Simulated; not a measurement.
# La6Mg6Tl6, PBE: a self-consistent calculation at fixed positions

Program: an electronic-structure code (development build), plane waves with its own PAW datasets. The cell is disordered. It was generated, and needn't be a real material.

## Input

Lengths are in Å, energies in eV and positions fractional. Keys for the starting density, mixing and convergence are left out.

```yaml
crystal:
  lattice:
    - [7.394367, 0.46548, -0.288611]
    - [0.37251, 8.849064, 0.701315]
    - [1.352404, -0.27133, 8.45406]
  atoms:
    - { symbol: La, position: [0.368825, 0.685029, 0.449696] }
    - { symbol: La, position: [0.503412, 0.446946, 0.093308] }
    - { symbol: La, position: [0.834863, 0.450299, 0.736453] }
    - { symbol: La, position: [0.864687, 0.701702, 0.381945] }
    - { symbol: La, position: [0.310006, 0.303124, 0.621141] }
    - { symbol: La, position: [0.511956, 0.051371, 0.242193] }
    - { symbol: Mg, position: [0.688324, 0.765939, 0.031266] }
    - { symbol: Mg, position: [0.081498, 0.988933, 0.450864] }
    - { symbol: Mg, position: [0.299051, 0.790324, 0.088898] }
    - { symbol: Mg, position: [0.590493, 0.157434, 0.867972] }
    - { symbol: Mg, position: [0.228838, 0.605762, 0.843421] }
    - { symbol: Mg, position: [0.949182, 0.960155, 0.102795] }
    - { symbol: Tl, position: [0.677117, 0.993902, 0.582811] }
    - { symbol: Tl, position: [0.056292, 0.451404, 0.129129] }
    - { symbol: Tl, position: [0.705561, 0.341626, 0.408894] }
    - { symbol: Tl, position: [0.210077, 0.170327, 0.987101] }
    - { symbol: Tl, position: [0.972147, 0.085522, 0.766686] }
    - { symbol: Tl, position: [0.325247, 0.908429, 0.74885] }
kpoints:
  mp_grid: { grid: [3, 2, 2], shift: [0.0, 0.0, 0.5] }
magnetization:
  spin_polarized: false
scf:
  occupations: { method: fermi_dirac }
  lower_state_search: "off"
hamiltonian:
  pseudopotentials: { kind: paw }
  xc: pbe
basis:
  ecutwfc: 420
```

## Result

- Free energy: -117706.4490 eV per cell, -6539.2472 eV per atom (its zero depends on the PAW datasets)
- Energy extrapolated to zero smearing: -117706.1467 eV per cell
- Valence electrons: 204
- k-points at the start of the run: 6
- Spin: not polarised

Electrons near each atom are the smooth valence density's integral over a sphere (radii in Å: La 1.40, Mg 1.40, Tl 1.40). The spheres may overlap, only waves up to 11 Å⁻¹ are summed, and the values aren't ionic charges.

| Atom | Electrons |
|---|---|
| La 1 | 8.22 |
| La 2 | 8.26 |
| La 3 | 8.18 |
| La 4 | 8.23 |
| La 5 | 8.22 |
| La 6 | 8.23 |
| Mg 7 | 8.89 |
| Mg 8 | 8.88 |
| Mg 9 | 8.98 |
| Mg 10 | 9.02 |
| Mg 11 | 8.93 |
| Mg 12 | 8.94 |
| Tl 13 | 11.39 |
| Tl 14 | 11.31 |
| Tl 15 | 11.34 |
| Tl 16 | 11.44 |
| Tl 17 | 11.45 |
| Tl 18 | 11.39 |

Long-wave Fourier components of the smooth valence density, as its integral over the cell times exp(-iG·r), in electrons:

| h k l | d, Å | Re | Im |
|---|---|---|---|
| 0 1 0 | 8.831 | 20.8 | -4.03 |
| 0 0 1 | 8.500 | 12.9 | 6.79 |
| 1 0 0 | 7.330 | -1.51 | -7.60 |
| 0 1 1 | 6.255 | 9.82 | 13.7 |
| 0 1 -1 | 6.000 | -16.5 | -12.5 |
| 1 1 0 | 5.926 | 9.23 | -1.18 |
| 1 0 1 | 5.888 | 12.0 | -17.6 |
| 1 -1 0 | 5.392 | -7.12 | 0.56 |
| 1 0 -1 | 5.266 | -6.35 | -17.5 |
| 1 1 1 | 5.157 | -6.53 | 2.02 |
| 1 -1 1 | 4.676 | -1.89 | 0.96 |
| 1 1 -1 | 4.611 | -13.6 | -5.61 |
| 1 -1 -1 | 4.439 | 13.8 | 14.6 |
| 0 2 0 | 4.416 | 16.0 | 2.04 |

This state isn't known to be the ground state.
